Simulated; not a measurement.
# NbNa3I2S2, PBE: a self-consistent calculation at fixed positions

Program: an electronic-structure code (development build), plane waves with its own PAW datasets. The cell is a crystal's, with a point defect. It was generated, and needn't be a real material.

## Input

Lengths are in Å, energies in eV and positions fractional. Keys for the starting density, mixing and convergence are left out.

```yaml
crystal:
  lattice:
    - [4.190367, -0.012543, -0.023178]
    - [-0.02138, 7.065254, -0.011072]
    - [-0.030433, -2.432496, 6.764278]
  atoms:
    - { symbol: Nb, position: [0.068923, 0.791979, 0.291394] }
    - { symbol: Na, position: [0.484541, 0.737693, 0.793902] }
    - { symbol: Na, position: [0.032479, 0.194809, 0.741669] }
    - { symbol: Na, position: [0.521184, 0.250488, 0.276168] }
    - { symbol: I, position: [0.627465, 0.508134, 0.007329] }
    - { symbol: I, position: [0.033585, 0.522767, 0.488159] }
    - { symbol: S, position: [0.01772, 0.037026, 0.99047] }
    - { symbol: S, position: [0.439821, 0.985851, 0.581753] }
kpoints:
  mp_grid: { grid: [4, 3, 3], shift: [0.0, 0.0, 0.0] }
magnetization:
  spin_polarized: false
scf:
  occupations: { method: fermi_dirac }
  lower_state_search: "off"
hamiltonian:
  pseudopotentials: { kind: paw }
  xc: pbe
total_charge: -1
basis:
  ecutwfc: 420
```

## Result

- Free energy: -25837.3102 eV per cell, -3229.6638 eV per atom (its zero depends on the PAW datasets)
- Energy extrapolated to zero smearing: -25837.1861 eV per cell
- Valence electrons: 87
- k-points at the start of the run: 19
- Spin: not polarised

Electrons near each atom are the smooth valence density's integral over a sphere (radii in Å: Nb 1.40, Na 1.40, I 1.40, S 1.32). The spheres may overlap, only waves up to 11 Å⁻¹ are summed, and the values aren't ionic charges.

| Atom | Electrons |
|---|---|
| Nb 1 | 11.14 |
| Na 2 | 8.45 |
| Na 3 | 8.62 |
| Na 4 | 8.33 |
| I 5 | 15.23 |
| I 6 | 15.29 |
| S 7 | 5.28 |
| S 8 | 5.35 |

Long-wave Fourier components of the smooth valence density, as its integral over the cell times exp(-iG·r), in electrons:

| h k l | d, Å | Re | Im |
|---|---|---|---|
| 0 0 1 | 6.760 | -1.60 | -1.73 |
| 0 1 0 | 6.644 | -14.5 | 5.17 |
| 0 1 -1 | 5.832 | -2.39 | -5.61 |
| 1 0 0 | 4.190 | 4.60 | -0.53 |
| 0 1 1 | 4.094 | 0.29 | 2.45 |
| 1 0 -1 | 3.579 | -16.7 | 13.9 |
| 1 -1 0 | 3.559 | -1.64 | -9.43 |
| 1 0 1 | 3.544 | -15.4 | 10.2 |
| 0 1 -2 | 3.538 | -15.5 | 4.89 |
| 1 1 0 | 3.529 | 5.21 | -8.24 |
| 0 2 -1 | 3.488 | -7.04 | -2.94 |
| 1 1 -1 | 3.405 | -4.37 | -12.0 |
| 1 -1 1 | 3.401 | -1.01 | 2.34 |
| 0 0 2 | 3.380 | 1.07 | 7.26 |

This state isn't known to be the ground state.
